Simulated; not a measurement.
# Os2Bi2, PBEsol: a self-consistent calculation at fixed positions

Program: an electronic-structure code (development build), plane waves with its own PAW datasets. The cell is a known structure type with other elements put in, at an estimated volume. It was generated, and needn't be a real material.

## Input

Lengths are in Å, energies in eV and positions fractional. Keys for the starting density, mixing and convergence are left out.

```yaml
crystal:
  lattice:
    - [3.88458902, 0.0, 0.0]
    - [-1.94229451, 3.36415939, 0.0]
    - [0.0, 0.0, 6.21584264]
  atoms:
    - { symbol: Os, position: [0.33333, 0.66667, 0.0] }
    - { symbol: Os, position: [0.66666, 0.33333, 0.5] }
    - { symbol: Bi, position: [0.33333, 0.66667, 0.385] }
    - { symbol: Bi, position: [0.66666, 0.33333, 0.885] }
kpoints:
  mp_grid: { grid: [5, 5, 3], shift: [0.0, 0.0, 0.5] }
magnetization:
  spin_polarized: false
scf:
  occupations: { method: fermi_dirac, width: 0.0149 }
  lower_state_search: "off"
hamiltonian:
  pseudopotentials: { kind: paw }
  xc: pbesol
basis:
  ecutwfc: 420
```

## Result

- Free energy: -46974.8232 eV per cell, -11743.7058 eV per atom (its zero depends on the PAW datasets)
- Energy extrapolated to zero smearing: -46974.8194 eV per cell
- Valence electrons: 62
- k-points at the start of the run: 10
- Spin: not polarised

Electrons near each atom are the smooth valence density's integral over a sphere (radii in Å: Os 1.40, Bi 1.40). The spheres may overlap, only waves up to 11 Å⁻¹ are summed, and the values aren't ionic charges.

| Atom | Electrons |
|---|---|
| Os 1 | 15.70 |
| Os 2 | 15.70 |
| Bi 3 | 13.82 |
| Bi 4 | 13.82 |

Long-wave Fourier components of the smooth valence density, as its integral over the cell times exp(-iG·r), in electrons:

| h k l | d, Å | Re | Im |
|---|---|---|---|
| 0 1 0 | 3.364 | -19.1 | 0.00 |
| 1 0 0 | 3.364 | -19.1 | 0.00 |
| 1 -1 0 | 3.364 | -19.1 | 0.00 |
| 0 0 2 | 3.108 | 21.1 | 16.2 |
| 0 1 1 | 2.959 | 8.90 | 5.63 |
| 0 1 -1 | 2.959 | -8.90 | 5.63 |
| 1 0 1 | 2.959 | -8.90 | -5.63 |
| 1 0 -1 | 2.959 | 8.90 | -5.63 |
| 1 -1 1 | 2.959 | 8.90 | 5.63 |
| 1 -1 -1 | 2.959 | -8.90 | 5.63 |
| 0 1 2 | 2.283 | -7.21 | -5.44 |
| 0 1 -2 | 2.283 | -7.21 | 5.44 |
| 1 0 2 | 2.283 | -7.21 | -5.44 |
| 1 0 -2 | 2.283 | -7.21 | 5.44 |

This state isn't known to be the ground state.
